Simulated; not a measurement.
# Cl2O10V2, a composed functional: a self-consistent calculation at fixed positions

Program: an electronic-structure code (development build), plane waves with its own PAW datasets. The cell is a known structure type with other elements put in, at an estimated volume. It was generated, and needn't be a real material.

## Input

Lengths are in Å, energies in eV and positions fractional. Keys for the starting density, mixing and convergence are left out.

```yaml
crystal:
  lattice:
    - [6.367406, 0.0, 0.0]
    - [0.0, 6.367406, 0.0]
    - [0.0, 0.0, 4.170697]
  atoms:
    - { symbol: Cl, position: [0.0, 0.0, 0.5] }
    - { symbol: Cl, position: [0.5, 0.5, 0.5] }
    - { symbol: O, position: [0.538, 0.683, 0.285] }
    - { symbol: O, position: [0.817, 0.038, 0.285] }
    - { symbol: O, position: [0.462, 0.317, 0.285] }
    - { symbol: O, position: [0.183, 0.962, 0.285] }
    - { symbol: O, position: [0.962, 0.817, 0.715] }
    - { symbol: O, position: [0.683, 0.462, 0.715] }
    - { symbol: O, position: [0.038, 0.183, 0.715] }
    - { symbol: O, position: [0.317, 0.538, 0.715] }
    - { symbol: V, position: [0.0, 0.5, 0.6176] }
    - { symbol: V, position: [0.5, 0.0, 0.3824] }
    - { symbol: O, position: [0.0, 0.5, 0.22] }
    - { symbol: O, position: [0.5, 0.0, 0.78] }
kpoints:
  mp_grid: { grid: [3, 3, 4], shift: [0.0, 0.0, 0.0] }
magnetization:
  spin_polarized: false
scf:
  occupations: { method: gaussian, width: 0.2767 }
  lower_state_search: "off"
hamiltonian:
  pseudopotentials: { kind: paw }
  xc:
    exchange: { pbe: { weight: 1.0, kappa: 1.269, mu: 0.1173 } }
    correlation: { pbe: { weight: 1.0, beta: 0.0876 } }
basis:
  ecutwfc: 420
```

## Result

- Free energy: -13431.6974 eV per cell, -959.4070 eV per atom (its zero depends on the PAW datasets)
- Energy extrapolated to zero smearing: -13431.5186 eV per cell
- Valence electrons: 100
- k-points at the start of the run: 9
- Spin: not polarised

Electrons near each atom are the smooth valence density's integral over a sphere (radii in Å: Cl 1.28, O 0.95, V 1.40). The spheres may overlap, only waves up to 11 Å⁻¹ are summed, and the values aren't ionic charges.

| Atom | Electrons |
|---|---|
| Cl 1 | 10.07 |
| Cl 2 | 10.07 |
| O 3 | 5.88 |
| O 4 | 5.88 |
| O 5 | 5.88 |
| O 6 | 5.88 |
| O 7 | 5.88 |
| O 8 | 5.88 |
| O 9 | 5.88 |
| O 10 | 5.88 |
| V 11 | 13.14 |
| V 12 | 13.14 |
| O 13 | 5.64 |
| O 14 | 5.64 |

Long-wave Fourier components of the smooth valence density, as its integral over the cell times exp(-iG·r), in electrons:

| h k l | d, Å | Re | Im |
|---|---|---|---|
| 1 1 0 | 4.502 | -5.16 | 0.00 |
| 1 -1 0 | 4.502 | -5.16 | 0.00 |
| 0 0 1 | 4.171 | -30.4 | 0.00 |
| 0 1 1 | 3.489 | 0.00 | -13.0 |
| 0 1 -1 | 3.489 | 0.00 | 13.0 |
| 1 0 1 | 3.489 | 0.00 | 13.0 |
| 1 0 -1 | 3.489 | 0.00 | -13.0 |
| 0 2 0 | 3.184 | 36.9 | 0.00 |
| 2 0 0 | 3.184 | 36.9 | 0.00 |
| 1 1 1 | 3.060 | 1.62 | 0.00 |
| 1 1 -1 | 3.060 | 1.62 | 0.00 |
| 1 -1 1 | 3.060 | 1.62 | 0.00 |
| 1 -1 -1 | 3.060 | 1.62 | 0.00 |
| 0 2 1 | 2.531 | -14.7 | 0.00 |

This state isn't known to be the ground state.
